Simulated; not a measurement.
# RuLu, PBE: a self-consistent calculation at fixed positions

Program: an electronic-structure code (development build), plane waves with its own PAW datasets. The cell matches entry 1523886 of the Crystallography Open Database, at 1.033 times its volume per atom.

## Input

Lengths are in Å, energies in eV and positions fractional. Keys for the starting density, mixing and convergence are left out.

```yaml
crystal:
  lattice:
    - [3.365111, 0.0, 0.0]
    - [0.0, 3.365111, 0.0]
    - [0.0, 0.0, 3.365111]
  atoms:
    - { symbol: Ru, position: [0.5, 0.5, 0.5] }
    - { symbol: Lu, position: [0.0, 0.0, 0.0] }
kpoints:
  mp_grid: { grid: [5, 5, 5], shift: [0.0, 0.0, 0.0] }
magnetization:
  spin_polarized: false
scf:
  occupations: { method: fermi_dirac }
  lower_state_search: "off"
hamiltonian:
  pseudopotentials: { kind: paw }
  xc: pbe
basis:
  ecutwfc: 420
```

## Result

- Free energy: -20611.7838 eV per cell, -10305.8919 eV per atom (its zero depends on the PAW datasets)
- Energy extrapolated to zero smearing: -20611.7388 eV per cell
- Valence electrons: 41
- k-points at the start of the run: 10
- Spin: not polarised

Electrons near each atom are the smooth valence density's integral over a sphere (radii in Å: Ru 1.40, Lu 1.40). The spheres may overlap, only waves up to 11 Å⁻¹ are summed, and the values aren't ionic charges.

| Atom | Electrons |
|---|---|
| Ru 1 | 15.09 |
| Lu 2 | 23.09 |

Long-wave Fourier components of the smooth valence density, as its integral over the cell times exp(-iG·r), in electrons:

| h k l | d, Å | Re | Im |
|---|---|---|---|
| 0 0 1 | 3.365 | 7.66 | 0.00 |
| 0 1 0 | 3.365 | 7.66 | 0.00 |
| 1 0 0 | 3.365 | 7.66 | 0.00 |
| 0 1 1 | 2.380 | 22.1 | 0.00 |
| 0 1 -1 | 2.380 | 22.1 | 0.00 |
| 1 0 1 | 2.380 | 22.1 | 0.00 |
| 1 0 -1 | 2.380 | 22.1 | 0.00 |
| 1 1 0 | 2.380 | 22.1 | 0.00 |
| 1 -1 0 | 2.380 | 22.1 | 0.00 |
| 1 1 1 | 1.943 | 6.71 | 0.00 |
| 1 1 -1 | 1.943 | 6.71 | 0.00 |
| 1 -1 1 | 1.943 | 6.71 | 0.00 |
| 1 -1 -1 | 1.943 | 6.71 | 0.00 |
| 0 0 2 | 1.683 | 14.3 | 0.00 |

This state isn't known to be the ground state.
